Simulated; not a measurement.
# BaKFe2I6, r2SCAN: a self-consistent calculation at fixed positions

Program: an electronic-structure code (development build), plane waves with its own PAW datasets. The cell is a crystal's, with a point defect. It was generated, and needn't be a real material.

## Input

Lengths are in Å, energies in eV and positions fractional. Keys for the starting density, mixing and convergence are left out.

```yaml
crystal:
  lattice:
    - [7.533187, 0.254689, 0.117174]
    - [-3.546027, 6.461447, -0.04698]
    - [0.092245, 0.010551, 5.889074]
  atoms:
    - { symbol: Ba, position: [0.322009, 0.691992, 0.245475] }
    - { symbol: K, position: [0.630995, 0.348286, 0.641896] }
    - { symbol: Fe, position: [0.001444, 0.996548, 0.982768] }
    - { symbol: Fe, position: [0.026276, 0.087871, 0.48827] }
    - { symbol: I, position: [0.177842, 0.336545, 0.775459] }
    - { symbol: I, position: [0.720187, 0.844001, 0.686448] }
    - { symbol: I, position: [0.158174, 0.765446, 0.744312] }
    - { symbol: I, position: [0.807461, 0.657641, 0.243379] }
    - { symbol: I, position: [0.382599, 0.223775, 0.256817] }
    - { symbol: I, position: [0.818324, 0.140516, 0.190536] }
kpoints:
  mp_grid: { grid: [3, 3, 3], shift: [0.0, 0.5, 0.5] }
magnetization:
  spin_polarized: false
scf:
  occupations: { method: cold, width: 0.2947 }
  lower_state_search: "off"
hamiltonian:
  pseudopotentials: { kind: paw }
  xc: r2scan
basis:
  ecutwfc: 500
```

## Result

- Free energy: -61649.5676 eV per cell, -6164.9568 eV per atom (its zero depends on the PAW datasets)
- Energy extrapolated to zero smearing: -61649.5435 eV per cell
- Valence electrons: 153
- k-points at the start of the run: 14
- Spin: not polarised

Electrons near each atom are the smooth valence density's integral over a sphere (radii in Å: Ba 1.40, K 1.40, Fe 1.40, I 1.40). The spheres may overlap, only waves up to 11 Å⁻¹ are summed, and the values aren't ionic charges.

| Atom | Electrons |
|---|---|
| Ba 1 | 7.31 |
| K 2 | 7.91 |
| Fe 3 | 15.72 |
| Fe 4 | 15.78 |
| I 5 | 15.31 |
| I 6 | 15.26 |
| I 7 | 15.19 |
| I 8 | 15.22 |
| I 9 | 15.21 |
| I 10 | 15.28 |

Long-wave Fourier components of the smooth valence density, as its integral over the cell times exp(-iG·r), in electrons:

| h k l | d, Å | Re | Im |
|---|---|---|---|
| 1 0 0 | 6.724 | 33.4 | 2.55 |
| 0 1 0 | 6.578 | 26.0 | -5.89 |
| 1 -1 0 | 6.346 | 39.0 | 5.50 |
| 0 0 1 | 5.887 | -3.06 | -1.10 |
| 1 0 1 | 4.494 | 23.6 | 7.79 |
| 0 1 1 | 4.391 | -11.6 | 0.05 |
| 0 1 -1 | 4.382 | 17.4 | 3.47 |
| 1 -1 1 | 4.371 | -14.8 | 0.66 |
| 1 0 -1 | 4.367 | -9.23 | -12.2 |
| 1 -1 -1 | 4.263 | 9.65 | 2.15 |
| 1 1 0 | 3.904 | 11.2 | 11.6 |
| 2 -1 0 | 3.759 | 13.4 | 22.1 |
| 1 -2 0 | 3.682 | 8.72 | 27.3 |
| 2 0 0 | 3.362 | -15.4 | -2.48 |

This state isn't known to be the ground state.
